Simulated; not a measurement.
# BPrPd3, LDA: a self-consistent calculation at fixed positions

Program: an electronic-structure code (development build), plane waves with its own PAW datasets. The cell matches entry 1511296 of the Crystallography Open Database, at 1.041 times its volume per atom.

## Input

Lengths are in Å, energies in eV and positions fractional. Keys for the starting density, mixing and convergence are left out.

```yaml
crystal:
  lattice:
    - [4.25097436, 0.0, 0.0]
    - [0.0, 4.25097436, 0.0]
    - [0.0, 0.0, 4.25097436]
  atoms:
    - { symbol: B, position: [0.5, 0.5, 0.5] }
    - { symbol: Pr, position: [0.0, 0.0, 0.0], spin: 2, spin_axis: [0.0, 0.0, 1.0] }
    - { symbol: Pd, position: [0.0, 0.5, 0.5], spin: -1, spin_axis: [0.0, 0.0, 1.0] }
    - { symbol: Pd, position: [0.5, 0.0, 0.5], spin: 1, spin_axis: [0.0, 0.0, 1.0] }
    - { symbol: Pd, position: [0.5, 0.5, 0.0], spin: -1, spin_axis: [0.0, 0.0, 1.0] }
kpoints:
  mp_grid: { grid: [4, 4, 4], shift: [0.0, 0.0, 0.0] }
magnetization:
  noncollinear: true
  spin_orbit: false
scf:
  occupations: { method: fermi_dirac }
hamiltonian:
  pseudopotentials: { kind: paw }
  xc: lda
basis:
  ecutwfc: 420
```

## Result

- Free energy: -27438.1227 eV per cell, -5487.6245 eV per atom (its zero depends on the PAW datasets)
- Energy extrapolated to zero smearing: -27437.9161 eV per cell
- Valence electrons: 70
- k-points at the start of the run: 18
- Spin: spinor wavefunctions
- Total spin moment of the cell: about (0.0, 0.0, 1.9) μB

Electrons near each atom are the smooth valence density's integral over a sphere (radii in Å: B 1.15, Pr 1.40, Pd 1.40). The spheres may overlap, only waves up to 11 Å⁻¹ are summed, and the values aren't ionic charges. The spin moments are the program's own, under a smooth weight round each atom that overlaps its neighbours', so an atom can show some of a neighbour's spin and they needn't add up to the total.

| Atom | Electrons | Spin moment (x, y, z), μB |
|---|---|---|
| B 1 | 3.19 | 0.00, 0.00, -0.03 |
| Pr 2 | 10.54 | 0.00, 0.00, 1.85 |
| Pd 3 | 17.57 | 0.00, 0.00, -0.03 |
| Pd 4 | 17.57 | 0.00, 0.00, -0.03 |
| Pd 5 | 17.57 | 0.00, 0.00, -0.03 |

Long-wave Fourier components of the smooth valence density, as its integral over the cell times exp(-iG·r), in electrons:

| h k l | d, Å | Re | Im |
|---|---|---|---|
| 0 0 1 | 4.251 | -8.10 | 0.00 |
| 0 1 0 | 4.251 | -8.10 | 0.00 |
| 1 0 0 | 4.251 | -8.10 | 0.00 |
| 0 1 1 | 3.006 | -4.70 | 0.00 |
| 0 1 -1 | 3.006 | -4.70 | 0.00 |
| 1 0 1 | 3.006 | -4.70 | 0.00 |
| 1 0 -1 | 3.006 | -4.70 | 0.00 |
| 1 1 0 | 3.006 | -4.70 | 0.00 |
| 1 -1 0 | 3.006 | -4.70 | 0.00 |
| 1 1 1 | 2.454 | 31.9 | 0.00 |
| 1 1 -1 | 2.454 | 31.9 | 0.00 |
| 1 -1 1 | 2.454 | 31.9 | 0.00 |
| 1 -1 -1 | 2.454 | 31.9 | 0.00 |
| 0 0 2 | 2.126 | 27.6 | 0.00 |

This state isn't known to be the ground state. An open f shell has many self-consistent states, and a run often ends in a higher one.
